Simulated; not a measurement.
# NSc, r2SCAN: a self-consistent calculation at fixed positions

Program: an electronic-structure code (development build), plane waves with its own PAW datasets. The system is an isolated atom, molecule or cluster in a periodic box.

## Input

Lengths are in Å, energies in eV and positions fractional. Keys for the starting density, mixing and convergence are left out.

```yaml
crystal:
  lattice:
    - [12.080322, 0.0, 0.0]
    - [0.0, 14.577021, 0.0]
    - [0.0, 0.0, 11.541226]
  atoms:
    - { symbol: "N", position: [0.021777, 0.920061, 0.061558] }
    - { symbol: Sc, position: [0.041545, 0.132008, 0.091436] }
kpoints:
  mp_grid: { grid: [1, 1, 1], shift: [0.0, 0.0, 0.0] }
magnetization:
  spin_polarized: false
scf:
  occupations: { method: fermi_dirac }
  lower_state_search: "off"
hamiltonian:
  pseudopotentials: { kind: paw }
  xc: r2scan
basis:
  ecutwfc: 500
```

## Result

- Free energy: -2514.4753 eV per cell, -1257.2376 eV per atom (its zero depends on the PAW datasets)
- Energy extrapolated to zero smearing: -2514.2307 eV per cell
- Valence electrons: 16
- k-points at the start of the run: 1
- Spin: not polarised

Electrons near each atom are the smooth valence density's integral over a sphere (radii in Å: N 1.02, Sc 1.40). The spheres may overlap, only waves up to 11 Å⁻¹ are summed, and the values aren't ionic charges.

| Atom | Electrons |
|---|---|
| N 1 | 4.13 |
| Sc 2 | 9.09 |

Long-wave Fourier components of the smooth valence density, as its integral over the cell times exp(-iG·r), in electrons:

| h k l | d, Å | Re | Im |
|---|---|---|---|
| 0 1 0 | 14.577 | 11.6 | -5.00 |
| 1 0 0 | 12.080 | 14.9 | -3.31 |
| 0 0 1 | 11.541 | 13.3 | -7.42 |
| 1 1 0 | 9.301 | 9.32 | -6.85 |
| 1 -1 0 | 9.301 | 12.4 | 2.21 |
| 0 1 1 | 9.049 | 6.70 | -9.03 |
| 0 1 -1 | 9.049 | 12.7 | 1.51 |
| 1 0 1 | 8.345 | 10.8 | -9.65 |
| 1 0 -1 | 8.345 | 14.0 | 4.21 |
| 0 2 0 | 7.288 | 1.88 | -5.19 |
| 1 1 1 | 7.242 | 4.07 | -9.43 |
| 1 1 -1 | 7.242 | 11.7 | -1.24 |
| 1 -1 1 | 7.242 | 11.9 | -4.28 |
| 1 -1 -1 | 7.242 | 8.67 | 7.28 |

This state isn't known to be the ground state.
